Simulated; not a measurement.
# Li2Br4Rb2Cl, a composed functional: a self-consistent calculation at fixed positions

Program: an electronic-structure code (development build), plane waves with its own PAW datasets. The cell is a crystal's, with a point defect. It was generated, and needn't be a real material.

## Input

Lengths are in Å, energies in eV and positions fractional. Keys for the starting density, mixing and convergence are left out.

```yaml
crystal:
  lattice:
    - [0.118989, 4.61984, 0.010157]
    - [7.743241, -2.103789, -0.133892]
    - [0.130415, -0.017814, -7.98241]
  atoms:
    - { symbol: Li, position: [0.100619, 0.213502, 0.248775] }
    - { symbol: Li, position: [0.884953, 0.792703, 0.748602] }
    - { symbol: Br, position: [0.978273, 0.995731, 0.994933] }
    - { symbol: Br, position: [0.003379, 0.999338, 0.499752] }
    - { symbol: Br, position: [0.300907, 0.599595, 0.755023] }
    - { symbol: Br, position: [0.697011, 0.402777, 0.24437] }
    - { symbol: Rb, position: [0.624649, 0.254881, 0.760887] }
    - { symbol: Rb, position: [0.373475, 0.740805, 0.253785] }
    - { symbol: Cl, position: [0.319314, 0.4303, 0.013635] }
kpoints:
  mp_grid: { grid: [4, 3, 3], shift: [0.0, 0.5, 0.5] }
magnetization:
  spin_polarized: false
scf:
  occupations: { method: fermi_dirac }
  lower_state_search: "off"
hamiltonian:
  pseudopotentials: { kind: paw }
  xc:
    exchange: { pbe: { weight: 1.0, kappa: 1.213, mu: 0.1899 } }
    correlation: pbe
total_charge: -1
basis:
  ecutwfc: 420
```

## Result

- Free energy: -19080.9023 eV per cell, -2120.1003 eV per atom (its zero depends on the PAW datasets)
- Energy extrapolated to zero smearing: -19080.9020 eV per cell
- Valence electrons: 60
- k-points at the start of the run: 19
- Spin: not polarised

Electrons near each atom are the smooth valence density's integral over a sphere (radii in Å: Li 1.40, Br 1.40, Rb 1.40, Cl 1.28). The spheres may overlap, only waves up to 11 Å⁻¹ are summed, and the values aren't ionic charges.

| Atom | Electrons |
|---|---|
| Li 1 | 2.61 |
| Li 2 | 2.58 |
| Br 3 | 6.15 |
| Br 4 | 6.15 |
| Br 5 | 6.20 |
| Br 6 | 6.18 |
| Rb 7 | 7.47 |
| Rb 8 | 7.47 |
| Cl 9 | 6.42 |

Long-wave Fourier components of the smooth valence density, as its integral over the cell times exp(-iG·r), in electrons:

| h k l | d, Å | Re | Im |
|---|---|---|---|
| 0 0 1 | 7.979 | 7.18 | -0.42 |
| 0 1 0 | 7.792 | -3.07 | -2.54 |
| 0 1 1 | 5.669 | -3.36 | -2.09 |
| 0 1 -1 | 5.485 | -7.76 | -4.13 |
| 1 0 0 | 4.489 | -0.79 | -4.21 |
| 1 -1 0 | 4.363 | 5.95 | 4.07 |
| 0 0 2 | 3.990 | -10.2 | 0.35 |
| 1 0 1 | 3.919 | -4.87 | -3.21 |
| 1 0 -1 | 3.906 | 0.32 | -3.48 |
| 0 2 0 | 3.896 | -0.21 | 3.88 |
| 1 -1 -1 | 3.852 | 0.85 | 3.43 |
| 1 -1 1 | 3.805 | 6.04 | 3.03 |
| 0 1 2 | 3.600 | 9.46 | -0.88 |
| 0 2 1 | 3.547 | 7.36 | 3.39 |

This state isn't known to be the ground state.
